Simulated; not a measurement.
# Eu2Co2As2F2, r2SCAN +U: a self-consistent calculation at fixed positions

Program: an electronic-structure code (development build), plane waves with its own PAW datasets. The cell is a known structure type with other elements put in, at an estimated volume. It was generated, and needn't be a real material.

## Input

Lengths are in Å, energies in eV and positions fractional. Keys for the starting density, mixing and convergence are left out.

```yaml
crystal:
  lattice:
    - [4.02308633, 0.0, 0.0]
    - [0.0, 4.02308633, 0.0]
    - [0.0, 0.0, 8.38704622]
  atoms:
    - { symbol: Eu, position: [0.25, 0.25, 0.13964] }
    - { symbol: Eu, position: [0.75, 0.75, 0.86036] }
    - { symbol: Co, position: [0.75, 0.25, 0.5] }
    - { symbol: Co, position: [0.25, 0.75, 0.5] }
    - { symbol: As, position: [0.25, 0.25, 0.65602] }
    - { symbol: As, position: [0.75, 0.75, 0.34398] }
    - { symbol: F, position: [0.75, 0.25, 0.0] }
    - { symbol: F, position: [0.25, 0.75, 0.0] }
kpoints:
  mp_grid: { grid: [5, 5, 2], shift: [0.0, 0.0, 0.0] }
magnetization:
  spin_polarized: false
scf:
  occupations: { method: fermi_dirac }
hamiltonian:
  pseudopotentials: { kind: paw }
  xc: r2scan
  hubbard:
    projectors: all-electron-ortho-atomic
    sites:
      - { species: Co, l: d, u_eff: 5.5 }
      - { species: Eu, l: f, u_eff: 6.56 }
basis:
  ecutwfc: 500
```

## Result

- Free energy: -39155.4069 eV per cell, -4894.4259 eV per atom (its zero depends on the PAW datasets)
- Energy extrapolated to zero smearing: -39155.3182 eV per cell
- Valence electrons: 112
- k-points at the start of the run: 26 (the crystal's symmetry wasn't imposed)
- Spin: not polarised

Electrons near each atom are the smooth valence density's integral over a sphere (radii in Å: Eu 1.40, Co 1.39, As 1.40, F 0.96). The spheres may overlap, only waves up to 11 Å⁻¹ are summed, and the values aren't ionic charges.

| Atom | Electrons |
|---|---|
| Eu 1 | 14.65 |
| Eu 2 | 14.65 |
| Co 3 | 16.71 |
| Co 4 | 16.71 |
| As 5 | 14.34 |
| As 6 | 14.34 |
| F 7 | 6.82 |
| F 8 | 6.82 |

Eigenvalues of the Hubbard occupation matrices (for one spin):

- Eu 1 4f: 0.01 0.01 0.01 0.14 1.00 1.00 1.00
- Eu 2 4f: 0.01 0.01 0.01 0.14 1.00 1.00 1.00
- Co 3 3d: 0.21 0.90 0.91 0.95 0.97
- Co 4 3d: 0.21 0.90 0.91 0.95 0.97

Long-wave Fourier components of the smooth valence density, as its integral over the cell times exp(-iG·r), in electrons:

| h k l | d, Å | Re | Im |
|---|---|---|---|
| 0 0 1 | 8.387 | -15.2 | 0.00 |
| 0 0 2 | 4.194 | 27.3 | 0.00 |
| 0 1 1 | 3.627 | 1.87 | 0.03 |
| 0 1 -1 | 3.627 | -1.87 | -0.03 |
| 1 0 1 | 3.627 | 1.87 | -0.03 |
| 1 0 -1 | 3.627 | -1.87 | 0.03 |
| 0 1 2 | 2.903 | -36.3 | -0.10 |
| 0 1 -2 | 2.903 | 36.3 | 0.10 |
| 1 0 2 | 2.903 | -36.3 | 0.11 |
| 1 0 -2 | 2.903 | 36.3 | -0.11 |
| 1 1 0 | 2.845 | -2.30 | 0.00 |
| 1 -1 0 | 2.845 | 2.54 | -0.03 |
| 0 0 3 | 2.796 | -10.6 | 0.00 |
| 1 1 1 | 2.694 | -14.3 | 0.00 |

This state isn't known to be the ground state.
